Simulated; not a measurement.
# Yb3Pd3Tl3, PBE +U: a self-consistent calculation at fixed positions

Program: an electronic-structure code (development build), plane waves with its own PAW datasets. The cell is strained, with displaced atoms. It was generated, and needn't be a real material.

## Input

Lengths are in Å, energies in eV and positions fractional. Keys for the starting density, mixing and convergence are left out.

```yaml
crystal:
  lattice:
    - [3.972382, 6.572078, -0.078562]
    - [-3.822005, 6.485257, -0.06889]
    - [-0.004886, -0.043001, 3.910955]
  atoms:
    - { symbol: Yb, position: [0.58448, 0.416948, 0.511527] }
    - { symbol: Yb, position: [0.416612, 0.001173, 0.501529] }
    - { symbol: Yb, position: [0.002477, 0.589197, 0.50273] }
    - { symbol: Pd, position: [0.00733, 0.988009, 0.53641] }
    - { symbol: Pd, position: [0.344455, 0.318351, 0.027274] }
    - { symbol: Pd, position: [0.656535, 0.674047, 0.024432] }
    - { symbol: Tl, position: [0.23629, 0.740713, 0.972111] }
    - { symbol: Tl, position: [0.778646, 0.983226, 0.993998] }
    - { symbol: Tl, position: [0.972531, 0.246148, 0.997221] }
kpoints:
  mp_grid: { grid: [3, 3, 5], shift: [0.5, 0.5, 0.0] }
magnetization:
  spin_polarized: true
scf:
  occupations: { method: fermi_dirac, width: 0.0345 }
hamiltonian:
  pseudopotentials: { kind: paw }
  xc: pbe
  hubbard:
    projectors: atomic
    sites:
      - { species: Pd, l: d, u_eff: 2.33 }
      - { species: Yb, l: f, u_eff: 4.42 }
basis:
  ecutwfc: 420
```

## Result

- Free energy: -96638.0333 eV per cell, -10737.5593 eV per atom (its zero depends on the PAW datasets)
- Energy extrapolated to zero smearing: -96638.0203 eV per cell
- Valence electrons: 165
- k-points at the start of the run: 23
- Spin: collinear, with every site's spin moment under 0.01 μB

Electrons near each atom are the smooth valence density's integral over a sphere (radii in Å: Yb 1.40, Pd 1.40, Tl 1.40). The spheres may overlap, only waves up to 11 Å⁻¹ are summed, and the values aren't ionic charges.

| Atom | Electrons |
|---|---|
| Yb 1 | 22.13 |
| Yb 2 | 22.12 |
| Yb 3 | 22.12 |
| Pd 4 | 17.67 |
| Pd 5 | 17.33 |
| Pd 6 | 17.34 |
| Tl 7 | 11.50 |
| Tl 8 | 11.51 |
| Tl 9 | 11.46 |

Long-wave Fourier components of the smooth valence density, as its integral over the cell times exp(-iG·r), in electrons:

| h k l | d, Å | Re | Im |
|---|---|---|---|
| 1 0 0 | 6.759 | -3.75 | 0.89 |
| 0 1 0 | 6.625 | -2.84 | 2.62 |
| 1 1 0 | 6.526 | -1.46 | 2.85 |
| 0 0 1 | 3.910 | -16.4 | 2.52 |
| 1 -1 0 | 3.896 | 10.6 | -21.2 |
| 2 1 0 | 3.836 | 15.8 | 22.0 |
| 1 2 0 | 3.763 | 5.79 | -17.3 |
| 1 0 -1 | 3.404 | -4.47 | -2.38 |
| 1 1 -1 | 3.388 | -2.60 | -7.44 |
| 0 1 -1 | 3.382 | -2.25 | -4.72 |
| 2 0 0 | 3.379 | 30.3 | 2.25 |
| 1 0 1 | 3.365 | -3.57 | 6.75 |
| 0 1 1 | 3.354 | -4.71 | 2.76 |
| 1 1 1 | 3.322 | -3.29 | 7.00 |

This state isn't known to be the ground state.
